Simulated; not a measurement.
# DyO6C3H3, PBE: a self-consistent calculation at fixed positions

Program: an electronic-structure code (development build), plane waves with its own PAW datasets. The cell is strained, with displaced atoms. It was generated, and needn't be a real material.

## Input

Lengths are in Å, energies in eV and positions fractional. Keys for the starting density, mixing and convergence are left out.

```yaml
crystal:
  lattice:
    - [5.252252, 3.123336, 1.451963]
    - [-5.164346, 3.147508, 1.050494]
    - [0.064887, -6.319264, 1.361387]
  atoms:
    - { symbol: Dy, position: [0.078149, 0.082822, 0.070977] }
    - { symbol: O, position: [0.193519, 0.185455, 0.793547] }
    - { symbol: O, position: [0.787873, 0.197303, 0.190721] }
    - { symbol: O, position: [0.184414, 0.792461, 0.185974] }
    - { symbol: O, position: [0.465877, 0.45715, 0.710389] }
    - { symbol: O, position: [0.720888, 0.480881, 0.476374] }
    - { symbol: O, position: [0.471617, 0.717646, 0.46779] }
    - { symbol: C, position: [0.459848, 0.457395, 0.920426] }
    - { symbol: C, position: [0.920653, 0.472099, 0.458539] }
    - { symbol: C, position: [0.467835, 0.91846, 0.46521] }
    - { symbol: H, position: [0.687169, 0.683373, 0.201446] }
    - { symbol: H, position: [0.2157, 0.698344, 0.704324] }
    - { symbol: H, position: [0.687522, 0.216205, 0.689961] }
kpoints:
  mp_grid: { grid: [5, 5, 5], shift: [0.0, 0.5, 0.0] }
magnetization:
  spin_polarized: false
scf:
  occupations: { method: fermi_dirac }
  lower_state_search: "off"
hamiltonian:
  pseudopotentials: { kind: paw }
  xc: pbe
basis:
  ecutwfc: 420
```

## Result

- Free energy: -14807.9771 eV per cell, -1139.0752 eV per atom (its zero depends on the PAW datasets)
- Energy extrapolated to zero smearing: -14807.5637 eV per cell
- Valence electrons: 71
- k-points at the start of the run: 63
- Spin: not polarised

Electrons near each atom are the smooth valence density's integral over a sphere (radii in Å: Dy 1.40, O 0.95, C 1.06, H 0.66). The spheres may overlap, only waves up to 11 Å⁻¹ are summed, and the values aren't ionic charges.

| Atom | Electrons |
|---|---|
| Dy 1 | 17.74 |
| O 2 | 6.00 |
| O 3 | 6.09 |
| O 4 | 5.81 |
| O 5 | 5.81 |
| O 6 | 5.90 |
| O 7 | 6.01 |
| C 8 | 5.40 |
| C 9 | 5.73 |
| C 10 | 5.35 |
| H 11 | 0.98 |
| H 12 | 0.89 |
| H 13 | 0.96 |

Long-wave Fourier components of the smooth valence density, as its integral over the cell times exp(-iG·r), in electrons:

| h k l | d, Å | Re | Im |
|---|---|---|---|
| 0 1 -1 | 5.396 | 15.1 | -1.97 |
| 1 0 -1 | 5.381 | 15.3 | -0.93 |
| 1 -1 0 | 5.196 | 15.4 | -0.82 |
| 1 0 0 | 3.623 | 3.69 | -7.34 |
| 0 0 1 | 3.599 | 3.96 | -6.65 |
| 0 1 0 | 3.453 | 3.30 | -7.53 |
| 1 1 -2 | 3.151 | -0.98 | -2.26 |
| 1 -1 1 | 3.067 | 15.5 | 10.1 |
| 1 -2 1 | 3.040 | -1.07 | 0.12 |
| 2 -1 -1 | 3.032 | 0.29 | 0.84 |
| 1 1 -1 | 2.953 | 15.1 | 8.34 |
| 1 -1 -1 | 2.861 | 13.7 | -9.18 |
| 0 2 -2 | 2.698 | 20.3 | -2.62 |
| 2 0 -2 | 2.691 | 21.3 | -1.20 |

This state isn't known to be the ground state.
